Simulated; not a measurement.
# Ru2Si2Ce, r2SCAN: a self-consistent calculation at fixed positions

Program: an electronic-structure code (development build), plane waves with its own PAW datasets. The cell matches entry 1527725 of the Crystallography Open Database, at 1.030 times its volume per atom.

## Input

Lengths are in Å, energies in eV and positions fractional. Keys for the starting density, mixing and convergence are left out.

```yaml
crystal:
  lattice:
    - [0.0, 4.22621, 0.0]
    - [4.22621, 0.0, 0.0]
    - [2.113105, 2.113105, -4.945221]
  atoms:
    - { symbol: Ru, position: [0.75, 0.25, 0.5] }
    - { symbol: Ru, position: [0.25, 0.75, 0.5] }
    - { symbol: Si, position: [0.3684, 0.3684, 0.2632] }
    - { symbol: Si, position: [0.6316, 0.6316, 0.7368] }
    - { symbol: Ce, position: [0.0, 0.0, 0.0] }
kpoints:
  mp_grid: { grid: [5, 5, 4], shift: [0.5, 0.5, 0.5] }
magnetization:
  spin_polarized: false
scf:
  occupations: { method: fermi_dirac }
  lower_state_search: standard
hamiltonian:
  pseudopotentials: { kind: paw }
  xc: r2scan
basis:
  ecutwfc: 500
```

## Result

- Free energy: -19653.8396 eV per cell, -3930.7679 eV per atom (its zero depends on the PAW datasets)
- Energy extrapolated to zero smearing: -19653.7471 eV per cell
- Valence electrons: 52
- k-points at the start of the run: 30
- Spin: not polarised

Electrons near each atom are the smooth valence density's integral over a sphere (radii in Å: Ru 1.40, Si 1.40, Ce 1.40). The spheres may overlap, only waves up to 11 Å⁻¹ are summed, and the values aren't ionic charges.

| Atom | Electrons |
|---|---|
| Ru 1 | 15.39 |
| Ru 2 | 15.39 |
| Si 3 | 3.82 |
| Si 4 | 3.82 |
| Ce 5 | 9.24 |

Long-wave Fourier components of the smooth valence density, as its integral over the cell times exp(-iG·r), in electrons:

| h k l | d, Å | Re | Im |
|---|---|---|---|
| 0 0 1 | 4.945 | -18.7 | 0.00 |
| 0 1 0 | 3.886 | 3.94 | 0.00 |
| 0 1 1 | 3.886 | 3.94 | 0.00 |
| 1 0 0 | 3.886 | 3.94 | 0.00 |
| 1 0 1 | 3.886 | 3.94 | 0.00 |
| 1 1 1 | 2.988 | -12.7 | 0.00 |
| 1 -1 0 | 2.988 | -12.7 | 0.00 |
| 0 1 2 | 2.599 | 4.41 | 0.00 |
| 0 1 -1 | 2.599 | 4.42 | 0.00 |
| 1 0 2 | 2.599 | 4.41 | 0.00 |
| 1 0 -1 | 2.599 | 4.42 | 0.00 |
| 1 1 0 | 2.558 | 19.5 | 0.00 |
| 1 1 2 | 2.558 | 19.5 | 0.00 |
| 1 -1 1 | 2.558 | 19.5 | 0.00 |

This state isn't known to be the ground state.
